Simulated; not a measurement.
# Li6P2, r2SCAN: a self-consistent calculation at fixed positions

Program: an electronic-structure code (development build), plane waves with its own PAW datasets. The cell is a known structure type with other elements put in, then strained and with its atoms displaced. It was generated, and needn't be a real material.

## Input

Lengths are in Å, energies in eV and positions fractional. Keys for the starting density, mixing and convergence are left out.

```yaml
crystal:
  lattice:
    - [4.208326, 0.074406, 0.000731]
    - [-2.039725, 3.652161, 0.051416]
    - [0.001306, 0.106848, 7.634755]
  atoms:
    - { symbol: Li, position: [0.997891, 0.009684, 0.24619] }
    - { symbol: Li, position: [0.001764, 0.008427, 0.7513] }
    - { symbol: Li, position: [0.344829, 0.671976, 0.582578] }
    - { symbol: Li, position: [0.661066, 0.340106, 0.083013] }
    - { symbol: Li, position: [0.341952, 0.674423, 0.919906] }
    - { symbol: Li, position: [0.681101, 0.344337, 0.425215] }
    - { symbol: P, position: [0.328353, 0.66864, 0.246943] }
    - { symbol: P, position: [0.688763, 0.343449, 0.750155] }
kpoints:
  mp_grid: { grid: [5, 5, 3], shift: [0.0, 0.0, 0.5] }
magnetization:
  spin_polarized: false
scf:
  occupations: { method: fermi_dirac }
  lower_state_search: "off"
hamiltonian:
  pseudopotentials: { kind: paw }
  xc: r2scan
basis:
  ecutwfc: 500
```

## Result

- Free energy: -2755.4322 eV per cell, -344.4290 eV per atom (its zero depends on the PAW datasets)
- Energy extrapolated to zero smearing: -2755.4321 eV per cell
- Valence electrons: 28
- k-points at the start of the run: 38
- Spin: not polarised

Electrons near each atom are the smooth valence density's integral over a sphere (radii in Å: Li 1.40, P 1.39). The spheres may overlap, only waves up to 11 Å⁻¹ are summed, and the values aren't ionic charges.

| Atom | Electrons |
|---|---|
| Li 1 | 2.95 |
| Li 2 | 2.97 |
| Li 3 | 2.74 |
| Li 4 | 2.76 |
| Li 5 | 2.76 |
| Li 6 | 2.75 |
| P 7 | 4.55 |
| P 8 | 4.56 |

Long-wave Fourier components of the smooth valence density, as its integral over the cell times exp(-iG·r), in electrons:

| h k l | d, Å | Re | Im |
|---|---|---|---|
| 0 0 1 | 7.633 | 0.13 | 0.07 |
| 0 0 2 | 3.816 | -5.59 | -0.34 |
| 1 0 0 | 3.710 | -2.50 | 0.32 |
| 0 1 0 | 3.687 | -2.96 | 0.07 |
| 1 -1 0 | 3.600 | -2.77 | 0.28 |
| 0 1 1 | 3.357 | 0.84 | 0.06 |
| 1 0 1 | 3.355 | -1.08 | -0.15 |
| 1 0 -1 | 3.319 | 0.77 | -0.27 |
| 0 1 -1 | 3.284 | -0.45 | 0.09 |
| 1 -1 -1 | 3.273 | -0.33 | 0.09 |
| 1 -1 1 | 3.238 | 0.56 | -0.11 |
| 0 1 2 | 2.689 | -4.09 | 0.20 |
| 1 0 2 | 2.679 | -4.38 | 0.32 |
| 1 0 -2 | 2.642 | -4.30 | -0.12 |

This state isn't known to be the ground state.
